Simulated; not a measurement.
# CaN2C, a composed functional: a self-consistent calculation at fixed positions

Program: an electronic-structure code (development build), plane waves with its own PAW datasets. The cell is a known structure type with other elements put in, at an estimated volume. It was generated, and needn't be a real material.

## Input

Lengths are in Å, energies in eV and positions fractional. Keys for the starting density, mixing and convergence are left out.

```yaml
crystal:
  lattice:
    - [1.92254, 3.329935, 0.0]
    - [-1.92254, 3.329935, 0.0]
    - [-1.92254, 1.109975, 4.847799]
  atoms:
    - { symbol: Ca, position: [0.5, 0.0, 0.5001] }
    - { symbol: "N", position: [0.082, 0.836, 0.246] }
    - { symbol: "N", position: [0.918, 0.164, 0.754] }
    - { symbol: C, position: [0.0, 0.0, 0.0] }
kpoints:
  mp_grid: { grid: [3, 4, 2], shift: [0, 0, 0] }
magnetization:
  spin_polarized: false
scf:
  occupations: { method: cold, width: 0.0628 }
hamiltonian:
  pseudopotentials: { kind: paw }
  xc: { preset: r2scan0, exx: 0.224 }
basis:
  ecutwfc: 500
```

## Result

The hybrid ran on the mesh above. Its free energy and density were then corrected to a 6×6×4 mesh, by adding the change that an r2SCAN run showed between the two meshes.

- Free energy: -2846.0382 eV per cell, -711.5095 eV per atom (its zero depends on the PAW datasets)
- Valence electrons: 24
- k-points at the start of the run: 14
- Spin: not polarised

Electrons near each atom are the smooth valence density's integral over a sphere (radii in Å: Ca 1.40, N 1.02, C 1.06). The spheres may overlap, only waves up to 11 Å⁻¹ are summed, and the values aren't ionic charges.

| Atom | Electrons |
|---|---|
| Ca 1 | 8.37 |
| N 2 | 5.46 |
| N 3 | 5.46 |
| C 4 | 5.50 |

Long-wave Fourier components of the smooth valence density, as its integral over the cell times exp(-iG·r), in electrons:

| h k l | d, Å | Re | Im |
|---|---|---|---|
| 0 0 1 | 4.848 | -4.37 | 0.00 |
| 0 1 1 | 3.246 | 2.90 | 0.00 |
| 1 0 0 | 3.246 | 2.90 | 0.00 |
| 1 1 0 | 3.246 | 2.90 | 0.00 |
| 0 1 0 | 3.028 | 11.4 | 0.00 |
| 1 1 1 | 3.028 | 11.4 | 0.00 |
| 1 0 -1 | 3.028 | 11.4 | 0.00 |
| 1 0 1 | 2.456 | 3.58 | 0.00 |
| 1 1 -1 | 2.456 | 3.58 | 0.00 |
| 0 1 2 | 2.456 | 3.58 | -0.01 |
| 0 0 2 | 2.424 | 0.45 | -0.01 |
| 0 1 -1 | 2.191 | -6.94 | 0.00 |
| 1 0 -2 | 2.191 | -6.94 | -0.01 |
| 1 1 2 | 2.191 | -6.94 | 0.01 |

This state isn't known to be the ground state.
